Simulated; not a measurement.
# Ag4B4Ca2, PBEsol: a self-consistent calculation at fixed positions

Program: an electronic-structure code (development build), plane waves with its own PAW datasets. The cell is a slab in vacuum. It was generated, and needn't be a real material.

## Input

Lengths are in Å, energies in eV and positions fractional. Keys for the starting density, mixing and convergence are left out.

```yaml
crystal:
  lattice:
    - [4.062074, 0.0, 0.0]
    - [2.105708, -5.473921, 0.0]
    - [0.0, 0.0, 23.38417001]
  atoms:
    - { symbol: Ag, position: [0.188728, 0.649524, 0.45107071] }
    - { symbol: Ag, position: [0.01215, 0.936384, 0.60021975] }
    - { symbol: Ag, position: [0.74632, 0.529617, 0.36349377] }
    - { symbol: Ag, position: [0.577676, 0.809399, 0.52090327] }
    - { symbol: B, position: [0.325256, 0.289872, 0.37756693] }
    - { symbol: B, position: [0.200206, 0.566857, 0.53769124] }
    - { symbol: B, position: [0.604646, 0.910255, 0.41750245] }
    - { symbol: B, position: [0.386482, 0.182628, 0.57394957] }
    - { symbol: Ca, position: [0.875102, 0.238614, 0.48532151] }
    - { symbol: Ca, position: [0.751991, 0.489555, 0.63650624] }
kpoints:
  mp_grid: { grid: [5, 4, 1], shift: [0.0, 0.5, 0.0] }
magnetization:
  spin_polarized: false
scf:
  occupations: { method: fermi_dirac, width: 0.1487 }
  lower_state_search: "off"
hamiltonian:
  pseudopotentials: { kind: paw }
  xc: pbesol
efield:
  axis: 3
  dipole_correction: true
  amplitude: 0.016
basis:
  ecutwfc: 420
```

## Result

- Free energy: -34278.1881 eV per cell, -3427.8188 eV per atom (its zero depends on the PAW datasets)
- Energy extrapolated to zero smearing: -34277.9614 eV per cell
- Valence electrons: 108
- k-points at the start of the run: 10
- Spin: not polarised

Electrons near each atom are the smooth valence density's integral over a sphere (radii in Å: Ag 1.40, B 1.15, Ca 1.40). The spheres may overlap, only waves up to 11 Å⁻¹ are summed, and the values aren't ionic charges.

| Atom | Electrons |
|---|---|
| Ag 1 | 18.27 |
| Ag 2 | 18.08 |
| Ag 3 | 17.99 |
| Ag 4 | 18.24 |
| B 5 | 2.16 |
| B 6 | 2.52 |
| B 7 | 2.22 |
| B 8 | 2.31 |
| Ca 9 | 8.44 |
| Ca 10 | 8.35 |

Long-wave Fourier components of the smooth valence density, as its integral over the cell times exp(-iG·r), in electrons:

| h k l | d, Å | Re | Im |
|---|---|---|---|
| 0 0 1 | 23.384 | -90.7 | -1.39 |
| 0 0 2 | 11.692 | 49.7 | 0.56 |
| 0 0 3 | 7.795 | -8.46 | 2.27 |
| 0 0 4 | 5.846 | -12.8 | -4.15 |
| 0 1 0 | 5.474 | -11.6 | 27.6 |
| 0 1 1 | 5.330 | 6.03 | -6.91 |
| 0 1 -1 | 5.330 | 6.09 | -43.7 |
| 0 1 2 | 4.957 | 6.02 | -8.70 |
| 0 1 -2 | 4.957 | 5.59 | 47.3 |
| 0 0 5 | 4.677 | 9.97 | 1.88 |
| 0 1 3 | 4.480 | -14.0 | 13.7 |
| 0 1 -3 | 4.480 | -13.0 | -37.2 |
| 0 1 4 | 3.996 | 10.7 | -9.46 |
| 0 1 -4 | 3.996 | 9.52 | 19.4 |

This state isn't known to be the ground state.
